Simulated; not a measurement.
# CuKF3, a composed functional: a self-consistent calculation at fixed positions

Program: an electronic-structure code (development build), plane waves with its own PAW datasets. The cell is a known structure type with other elements put in, at an estimated volume. It was generated, and needn't be a real material.

## Input

Lengths are in Å, energies in eV and positions fractional. Keys for the starting density, mixing and convergence are left out.

```yaml
crystal:
  lattice:
    - [4.131817, 0.0, 0.0]
    - [0.0, 4.131817, 0.0]
    - [0.0, 0.0, 4.131817]
  atoms:
    - { symbol: Cu, position: [0.0, 0.0, 0.0], spin: 1.0 }
    - { symbol: K, position: [0.5, 0.5, 0.5] }
    - { symbol: F, position: [0.5, 0.0, 0.0] }
    - { symbol: F, position: [0.0, 0.5, 0.0] }
    - { symbol: F, position: [0.0, 0.0, 0.5] }
kpoints:
  mp_grid: { grid: [4, 4, 4], shift: [0, 0, 0] }
magnetization:
  spin_polarized: true
scf:
  occupations: { method: fermi_dirac, width: 0.0366 }
hamiltonian:
  pseudopotentials: { kind: paw }
  xc:
    exchange: pbe
    correlation: pbe
    exx: { coeff: 0.353, omega: 0.129 }
basis:
  ecutwfc: 420
```

## Result

- Free energy: -10590.1542 eV per cell, -2118.0308 eV per atom (its zero depends on the PAW datasets)
- Energy extrapolated to zero smearing: -10590.1542 eV per cell
- Valence electrons: 49
- k-points at the start of the run: 10
- Spin: collinear
- Total spin moment of the cell: about 1.0 μB

Electrons near each atom are the smooth valence density's integral over a sphere (radii in Å: Cu 1.40, K 1.40, F 0.96). The spheres may overlap, only waves up to 11 Å⁻¹ are summed, and the values aren't ionic charges. The spin moments are the program's own, from other spheres that don't overlap.

| Atom | Electrons | Spin moment, μB |
|---|---|---|
| Cu 1 | 18.29 | 0.90 |
| K 2 | 7.82 | 0.00 |
| F 3 | 6.76 | 0.01 |
| F 4 | 6.75 | 0.06 |
| F 5 | 6.76 | 0.01 |

Long-wave Fourier components of the smooth valence density, as the integral over the cell of the density times exp(-iG·r), in electrons:

| h k l | d, Å | Re | Im |
|---|---|---|---|
| 0 0 1 | 4.132 | 15.9 | 0.00 |
| 0 1 0 | 4.132 | 16.0 | 0.00 |
| 1 0 0 | 4.132 | 15.9 | 0.00 |
| 0 1 1 | 2.922 | 13.6 | 0.00 |
| 0 1 -1 | 2.922 | 13.6 | 0.00 |
| 1 0 1 | 2.922 | 13.6 | 0.00 |
| 1 0 -1 | 2.922 | 13.6 | 0.00 |
| 1 1 0 | 2.922 | 13.6 | 0.00 |
| 1 -1 0 | 2.922 | 13.6 | 0.00 |
| 1 1 1 | 2.385 | -5.39 | 0.00 |
| 1 1 -1 | 2.385 | -5.39 | 0.00 |
| 1 -1 1 | 2.385 | -5.39 | 0.00 |
| 1 -1 -1 | 2.385 | -5.39 | 0.00 |
| 0 0 2 | 2.066 | 27.2 | 0.00 |

This state isn't known to be the ground state.
